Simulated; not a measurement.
# Sn2Zr6, r2SCAN: a self-consistent calculation at fixed positions

Program: an electronic-structure code (development build), plane waves with its own PAW datasets. The cell is strained, with displaced atoms. It was generated, and needn't be a real material.

## Input

Lengths are in Å, energies in eV and positions fractional. Keys for the starting density, mixing and convergence are left out.

```yaml
crystal:
  lattice:
    - [5.89868, -0.033602, -0.081239]
    - [-0.033602, 5.716018, 0.029567]
    - [-0.081239, 0.029567, 5.806548]
  atoms:
    - { symbol: Sn, position: [0.051664, 0.997358, 0.086099] }
    - { symbol: Sn, position: [0.46973, 0.496111, 0.486584] }
    - { symbol: Zr, position: [0.253417, 0.004596, 0.467755] }
    - { symbol: Zr, position: [0.548671, 0.780233, 0.018039] }
    - { symbol: Zr, position: [0.758128, 0.015261, 0.475261] }
    - { symbol: Zr, position: [0.446569, 0.270748, 0.980622] }
    - { symbol: Zr, position: [0.047091, 0.485079, 0.690823] }
    - { symbol: Zr, position: [0.974603, 0.445901, 0.213814] }
kpoints:
  mp_grid: { grid: [3, 3, 3], shift: [0.0, 0.5, 0.0] }
magnetization:
  spin_polarized: false
scf:
  occupations: { method: fermi_dirac }
  lower_state_search: "off"
hamiltonian:
  pseudopotentials: { kind: paw }
  xc: r2scan
basis:
  ecutwfc: 500
```

## Result

- Free energy: -37247.3130 eV per cell, -4655.9141 eV per atom (its zero depends on the PAW datasets)
- Energy extrapolated to zero smearing: -37247.1502 eV per cell
- Valence electrons: 100
- k-points at the start of the run: 14
- Spin: not polarised

Electrons near each atom are the smooth valence density's integral over a sphere (radii in Å: Sn 1.40, Zr 1.40). The spheres may overlap, only waves up to 11 Å⁻¹ are summed, and the values aren't ionic charges.

| Atom | Electrons |
|---|---|
| Sn 1 | 12.61 |
| Sn 2 | 12.38 |
| Zr 3 | 10.17 |
| Zr 4 | 9.94 |
| Zr 5 | 9.99 |
| Zr 6 | 10.04 |
| Zr 7 | 10.01 |
| Zr 8 | 10.07 |

Long-wave Fourier components of the smooth valence density, as its integral over the cell times exp(-iG·r), in electrons:

| h k l | d, Å | Re | Im |
|---|---|---|---|
| 1 0 0 | 5.897 | 0.35 | -7.72 |
| 0 0 1 | 5.805 | -2.82 | -11.0 |
| 0 1 0 | 5.715 | 1.16 | -5.59 |
| 1 0 -1 | 4.195 | 0.16 | 4.89 |
| 1 -1 0 | 4.128 | 8.77 | 3.53 |
| 0 1 1 | 4.093 | 4.79 | -6.71 |
| 1 1 0 | 4.081 | 0.26 | -2.47 |
| 1 0 1 | 4.081 | 3.84 | -4.82 |
| 0 1 -1 | 4.052 | 5.06 | 8.59 |
| 1 -1 -1 | 3.407 | 4.66 | 0.00 |
| 1 1 -1 | 3.357 | 1.93 | 0.66 |
| 1 -1 1 | 3.322 | 1.68 | -8.16 |
| 1 1 1 | 3.320 | -12.8 | -10.1 |
| 2 0 0 | 2.948 | 22.1 | -2.21 |

This state isn't known to be the ground state.
